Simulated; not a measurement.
# Ge2O8MnLi4, a composed functional: a self-consistent calculation at fixed positions

Program: an electronic-structure code (development build), plane waves with its own PAW datasets. The cell is a crystal's, with a point defect. It was generated, and needn't be a real material.

## Input

Lengths are in Å, energies in eV and positions fractional. Keys for the starting density, mixing and convergence are left out.

```yaml
crystal:
  lattice:
    - [6.454439, -0.00265, -0.001604]
    - [-0.002183, 5.318359, -0.000999]
    - [-0.00124, -0.000936, 5.003703]
  atoms:
    - { symbol: Ge, position: [0.509049, 0.191167, 0.995645] }
    - { symbol: Ge, position: [0.01318, 0.847631, 0.49084] }
    - { symbol: O, position: [0.506332, 0.201065, 0.400196] }
    - { symbol: O, position: [0.982278, 0.820649, 0.864056] }
    - { symbol: O, position: [0.297498, 0.349949, 0.880746] }
    - { symbol: O, position: [0.211154, 0.636972, 0.409742] }
    - { symbol: O, position: [0.714237, 0.326056, 0.912323] }
    - { symbol: O, position: [0.777787, 0.670973, 0.384864] }
    - { symbol: Mn, position: [0.488262, 0.817147, 0.500505] }
    - { symbol: Li, position: [0.255759, 0.365273, 0.506511] }
    - { symbol: Li, position: [0.218994, 0.65152, 0.988064] }
    - { symbol: Li, position: [0.75273, 0.348658, 0.516041] }
    - { symbol: Li, position: [0.757425, 0.662069, 0.007131] }
    - { symbol: O, position: [0.000385, 0.169899, 0.429058] }
    - { symbol: O, position: [0.508768, 0.857936, 0.944257] }
kpoints:
  mp_grid: { grid: [3, 4, 4], shift: [0.5, 0.5, 0.5] }
magnetization:
  spin_polarized: false
scf:
  occupations: { method: fermi_dirac }
  lower_state_search: "off"
hamiltonian:
  pseudopotentials: { kind: paw }
  xc: { exchange: b88, correlation: pbe }
basis:
  ecutwfc: 420
```

## Result

- Free energy: -17884.5700 eV per cell, -1192.3047 eV per atom (its zero depends on the PAW datasets)
- Energy extrapolated to zero smearing: -17884.3568 eV per cell
- Valence electrons: 103
- k-points at the start of the run: 24
- Spin: not polarised

Electrons near each atom are the smooth valence density's integral over a sphere (radii in Å: Ge 1.40, O 0.95, Mn 1.40, Li 1.40). The spheres may overlap, only waves up to 11 Å⁻¹ are summed, and the values aren't ionic charges.

| Atom | Electrons |
|---|---|
| Ge 1 | 15.37 |
| Ge 2 | 14.49 |
| O 3 | 5.59 |
| O 4 | 5.60 |
| O 5 | 5.75 |
| O 6 | 5.78 |
| O 7 | 5.88 |
| O 8 | 5.66 |
| Mn 9 | 14.10 |
| Li 10 | 5.14 |
| Li 11 | 3.87 |
| Li 12 | 4.06 |
| Li 13 | 4.22 |
| O 14 | 5.66 |
| O 15 | 5.65 |

Long-wave Fourier components of the smooth valence density, as its integral over the cell times exp(-iG·r), in electrons:

| h k l | d, Å | Re | Im |
|---|---|---|---|
| 1 0 0 | 6.454 | -13.3 | 0.14 |
| 0 1 0 | 5.318 | 8.88 | 9.20 |
| 0 0 1 | 5.004 | -13.0 | 0.77 |
| 1 -1 0 | 4.106 | -3.94 | -12.2 |
| 1 1 0 | 4.103 | -1.23 | 15.3 |
| 1 0 -1 | 3.955 | -16.0 | 4.93 |
| 1 0 1 | 3.954 | -13.9 | 3.13 |
| 0 1 -1 | 3.645 | -6.77 | -21.1 |
| 0 1 1 | 3.644 | -3.76 | -20.3 |
| 2 0 0 | 3.227 | 24.1 | -1.39 |
| 1 -1 -1 | 3.174 | -5.10 | -11.7 |
| 1 -1 1 | 3.174 | -4.27 | -9.33 |
| 1 1 -1 | 3.174 | -4.07 | 9.74 |
| 1 1 1 | 3.172 | -8.31 | 13.0 |

This state isn't known to be the ground state.
